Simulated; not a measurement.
# K4Ag2Sb2, r2SCAN: a self-consistent calculation at fixed positions

Program: an electronic-structure code (development build), plane waves with its own PAW datasets. The cell matches entry 7209345 of the Crystallography Open Database, at 1.010 times its volume per atom.

## Input

Lengths are in Å, energies in eV and positions fractional. Keys for the starting density, mixing and convergence are left out.

```yaml
crystal:
  lattice:
    - [5.238128, 4.159395, 0.0]
    - [5.238128, -4.159395, 0.0]
    - [0.0, 0.0, -6.30181]
  atoms:
    - { symbol: K, position: [0.6822, 0.9744, 0.76] }
    - { symbol: K, position: [0.3178, 0.0256, 0.26] }
    - { symbol: K, position: [0.9744, 0.6822, 0.24] }
    - { symbol: K, position: [0.0256, 0.3178, 0.74] }
    - { symbol: Ag, position: [0.5023, 0.5023, 0.0] }
    - { symbol: Ag, position: [0.4977, 0.4977, 0.5] }
    - { symbol: Sb, position: [0.237, 0.763, 0.75] }
    - { symbol: Sb, position: [0.763, 0.237, 0.25] }
kpoints:
  mp_grid: { grid: [3, 3, 3], shift: [0.0, 0.0, 0.0] }
magnetization:
  spin_polarized: false
scf:
  occupations: { method: fermi_dirac }
  lower_state_search: "off"
hamiltonian:
  pseudopotentials: { kind: paw }
  xc: r2scan
basis:
  ecutwfc: 500
```

## Result

- Free energy: -34380.0844 eV per cell, -4297.5105 eV per atom (its zero depends on the PAW datasets)
- Energy extrapolated to zero smearing: -34380.0842 eV per cell
- Valence electrons: 104
- k-points at the start of the run: 8
- Spin: not polarised

Electrons near each atom are the smooth valence density's integral over a sphere (radii in Å: K 1.40, Ag 1.40, Sb 1.40). The spheres may overlap, only waves up to 11 Å⁻¹ are summed, and the values aren't ionic charges.

| Atom | Electrons |
|---|---|
| K 1 | 7.83 |
| K 2 | 7.83 |
| K 3 | 7.83 |
| K 4 | 7.83 |
| Ag 5 | 18.07 |
| Ag 6 | 18.07 |
| Sb 7 | 13.19 |
| Sb 8 | 13.19 |

Long-wave Fourier components of the smooth valence density, as the integral over the cell of the density times exp(-iG·r), in electrons:

| h k l | d, Å | Re | Im |
|---|---|---|---|
| 0 1 0 | 6.515 | -23.7 | 0.00 |
| 1 0 0 | 6.515 | -23.7 | 0.00 |
| 1 1 0 | 5.238 | 42.3 | 0.00 |
| 0 1 1 | 4.529 | -13.5 | 1.35 |
| 0 1 -1 | 4.529 | 13.5 | 1.35 |
| 1 0 1 | 4.529 | 13.5 | 1.35 |
| 1 0 -1 | 4.529 | -13.5 | 1.35 |
| 1 -1 0 | 4.159 | 1.39 | 0.00 |
| 1 1 1 | 4.028 | 0.00 | 0.44 |
| 1 1 -1 | 4.028 | 0.00 | 0.44 |
| 1 -1 1 | 3.471 | -18.5 | 0.00 |
| 1 -1 -1 | 3.471 | 18.5 | 0.00 |
| 0 2 0 | 3.257 | 11.2 | 0.00 |
| 2 0 0 | 3.257 | 11.2 | 0.00 |

This state isn't known to be the ground state.
